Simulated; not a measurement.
# Te2Dy6Co, a composed functional: a self-consistent calculation at fixed positions

Program: an electronic-structure code (development build), plane waves with its own PAW datasets. The cell is a known structure type with other elements put in, at an estimated volume. It was generated, and needn't be a real material.

## Input

Lengths are in Å, energies in eV and positions fractional. Keys for the starting density, mixing and convergence are left out.

```yaml
crystal:
  lattice:
    - [8.303589, 0.0, 0.0]
    - [-4.151795, 7.191124, 0.0]
    - [0.0, 0.0, 4.043614]
  atoms:
    - { symbol: Te, position: [0.3333, 0.6667, 0.0] }
    - { symbol: Te, position: [0.6667, 0.3333, 0.0] }
    - { symbol: Dy, position: [0.6011, 0.0, 0.5] }
    - { symbol: Dy, position: [0.3989, 0.3989, 0.5] }
    - { symbol: Dy, position: [0.0, 0.6011, 0.5] }
    - { symbol: Co, position: [0.0, 0.0, 0.5] }
    - { symbol: Dy, position: [0.2385, 0.0, 0.0] }
    - { symbol: Dy, position: [0.7615, 0.7615, 0.0] }
    - { symbol: Dy, position: [0.0, 0.2385, 0.0] }
kpoints:
  mp_grid: { grid: [3, 3, 5], shift: [0.0, 0.0, 0.0] }
magnetization:
  spin_polarized: false
scf:
  occupations: { method: fermi_dirac }
  lower_state_search: standard
hamiltonian:
  pseudopotentials: { kind: paw }
  xc: { exchange: r2scan, correlation: pbe }
basis:
  ecutwfc: 500
```

## Result

- Free energy: -82797.3419 eV per cell, -9199.7047 eV per atom (its zero depends on the PAW datasets)
- Energy extrapolated to zero smearing: -82796.4536 eV per cell
- Valence electrons: 169
- k-points at the start of the run: 23 (the crystal's symmetry wasn't imposed)
- Spin: not polarised

Electrons near each atom are the smooth valence density's integral over a sphere (radii in Å: Te 1.40, Dy 1.40, Co 1.39). The spheres may overlap, only waves up to 11 Å⁻¹ are summed, and the values aren't ionic charges.

| Atom | Electrons |
|---|---|
| Te 1 | 14.27 |
| Te 2 | 14.27 |
| Dy 3 | 17.82 |
| Dy 4 | 17.82 |
| Dy 5 | 17.82 |
| Co 6 | 16.56 |
| Dy 7 | 17.86 |
| Dy 8 | 17.86 |
| Dy 9 | 17.86 |

Long-wave Fourier components of the smooth valence density, as its integral over the cell times exp(-iG·r), in electrons:

| h k l | d, Å | Re | Im |
|---|---|---|---|
| 0 1 0 | 7.191 | 11.5 | -0.01 |
| 1 -1 0 | 7.191 | 11.5 | 0.00 |
| 1 0 0 | 7.191 | 11.5 | -0.01 |
| 1 -2 0 | 4.152 | 5.27 | 4.48 |
| 1 1 0 | 4.152 | 5.27 | 4.47 |
| 2 -1 0 | 4.152 | 5.27 | -4.48 |
| 0 0 1 | 4.044 | 8.83 | -0.02 |
| 0 2 0 | 3.596 | 11.5 | 0.01 |
| 2 -2 0 | 3.596 | 11.5 | 0.00 |
| 2 0 0 | 3.596 | 11.5 | 0.01 |
| 0 1 1 | 3.525 | 0.15 | 0.00 |
| 0 1 -1 | 3.525 | 0.15 | -0.02 |
| 1 -1 1 | 3.525 | 0.15 | -0.01 |
| 1 -1 -1 | 3.525 | 0.15 | 0.01 |

This state isn't known to be the ground state.
